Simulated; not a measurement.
# PbSe, r2SCAN: a self-consistent calculation at fixed positions

Program: an electronic-structure code (development build), plane waves with its own PAW datasets. The cell is a known structure type with other elements put in, then strained and with its atoms displaced. It was generated, and needn't be a real material.

## Input

Lengths are in Å, energies in eV and positions fractional. Keys for the starting density, mixing and convergence are left out.

```yaml
crystal:
  lattice:
    - [-0.033222, 3.104171, 3.025708]
    - [2.990432, -0.050952, 3.043437]
    - [2.923236, 3.054706, 0.016243]
  atoms:
    - { symbol: Pb, position: [0.963773, 0.021394, 0.949054] }
    - { symbol: Se, position: [0.49798, 0.495995, 0.496419] }
kpoints:
  mp_grid: { grid: [5, 5, 5], shift: [0.5, 0.0, 0.5] }
magnetization:
  spin_polarized: false
scf:
  occupations: { method: gaussian, width: 0.132 }
  lower_state_search: "off"
hamiltonian:
  pseudopotentials: { kind: paw }
  xc: r2scan
basis:
  ecutwfc: 500
```

## Result

- Free energy: -17400.2525 eV per cell, -8700.1262 eV per atom (its zero depends on the PAW datasets)
- Energy extrapolated to zero smearing: -17400.2525 eV per cell
- Valence electrons: 30
- k-points at the start of the run: 63
- Spin: not polarised

Electrons near each atom are the smooth valence density's integral over a sphere (radii in Å: Pb 1.40, Se 1.40). The spheres may overlap, only waves up to 11 Å⁻¹ are summed, and the values aren't ionic charges.

| Atom | Electrons |
|---|---|
| Pb 1 | 11.89 |
| Se 2 | 15.06 |

Long-wave Fourier components of the smooth valence density, as its integral over the cell times exp(-iG·r), in electrons:

| h k l | d, Å | Re | Im |
|---|---|---|---|
| 0 1 0 | 3.555 | -3.46 | -1.46 |
| 1 0 0 | 3.527 | -3.61 | 1.79 |
| 1 1 1 | 3.477 | -4.08 | 2.70 |
| 0 0 1 | 3.451 | -3.81 | 2.39 |
| 1 0 1 | 3.104 | 17.8 | 4.38 |
| 1 1 0 | 3.026 | 18.5 | 1.11 |
| 0 1 1 | 2.972 | 18.1 | 1.87 |
| 1 -1 0 | 2.183 | 13.1 | 1.65 |
| 0 1 -1 | 2.167 | 12.8 | -2.13 |
| 2 1 1 | 2.167 | 12.3 | 3.54 |
| 1 2 1 | 2.133 | 12.8 | 2.02 |
| 1 1 2 | 2.112 | 11.7 | 3.82 |
| 1 0 -1 | 2.109 | 12.8 | -0.51 |
| 1 -1 1 | 1.879 | -4.25 | 2.32 |

This state isn't known to be the ground state.
